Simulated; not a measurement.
# TlPr3B, PBE: a self-consistent calculation at fixed positions

Program: an electronic-structure code (development build), plane waves with its own PAW datasets. The cell is a known structure type with other elements put in, then strained and with its atoms displaced. It was generated, and needn't be a real material.

## Input

Lengths are in Å, energies in eV and positions fractional. Keys for the starting density, mixing and convergence are left out.

```yaml
crystal:
  lattice:
    - [5.050057, -0.008064, 0.004154]
    - [-0.008064, 5.002719, -0.00592]
    - [0.004154, -0.00592, 5.046951]
  atoms:
    - { symbol: Tl, position: [0.995898, 0.004419, 0.980391] }
    - { symbol: Pr, position: [0.004274, 0.525715, 0.491869] }
    - { symbol: Pr, position: [0.521617, 0.002468, 0.511209] }
    - { symbol: Pr, position: [0.49197, 0.509813, 0.99068] }
    - { symbol: B, position: [0.500612, 0.485622, 0.473464] }
kpoints:
  mp_grid: { grid: [4, 4, 4], shift: [0.0, 0.5, 0.0] }
magnetization:
  spin_polarized: false
scf:
  occupations: { method: fermi_dirac }
  lower_state_search: "off"
hamiltonian:
  pseudopotentials: { kind: paw }
  xc: pbe
basis:
  ecutwfc: 420
```

## Result

- Free energy: -32403.2458 eV per cell, -6480.6492 eV per atom (its zero depends on the PAW datasets)
- Energy extrapolated to zero smearing: -32402.7456 eV per cell
- Valence electrons: 55
- k-points at the start of the run: 32
- Spin: not polarised

Electrons near each atom are the smooth valence density's integral over a sphere (radii in Å: Tl 1.40, Pr 1.40, B 1.15). The spheres may overlap, only waves up to 11 Å⁻¹ are summed, and the values aren't ionic charges.

| Atom | Electrons |
|---|---|
| Tl 1 | 11.36 |
| Pr 2 | 10.52 |
| Pr 3 | 10.54 |
| Pr 4 | 10.53 |
| B 5 | 2.91 |

Long-wave Fourier components of the smooth valence density, as its integral over the cell times exp(-iG·r), in electrons:

| h k l | d, Å | Re | Im |
|---|---|---|---|
| 1 0 0 | 5.050 | -1.45 | 0.82 |
| 0 0 1 | 5.047 | -1.56 | 1.57 |
| 0 1 0 | 5.003 | -1.37 | 1.41 |
| 1 0 1 | 3.573 | 2.99 | -0.79 |
| 1 0 -1 | 3.567 | 3.15 | -0.98 |
| 1 -1 0 | 3.560 | 3.25 | 0.93 |
| 0 1 -1 | 3.557 | 3.01 | -2.38 |
| 0 1 1 | 3.549 | 3.08 | 1.13 |
| 1 1 0 | 3.548 | 3.39 | 2.39 |
| 1 -1 1 | 2.913 | 20.9 | 1.94 |
| 1 -1 -1 | 2.905 | 21.2 | 0.38 |
| 1 1 -1 | 2.903 | 20.9 | -2.78 |
| 1 1 1 | 2.902 | 21.0 | -1.21 |
| 2 0 0 | 2.525 | 18.9 | -0.65 |

This state isn't known to be the ground state.
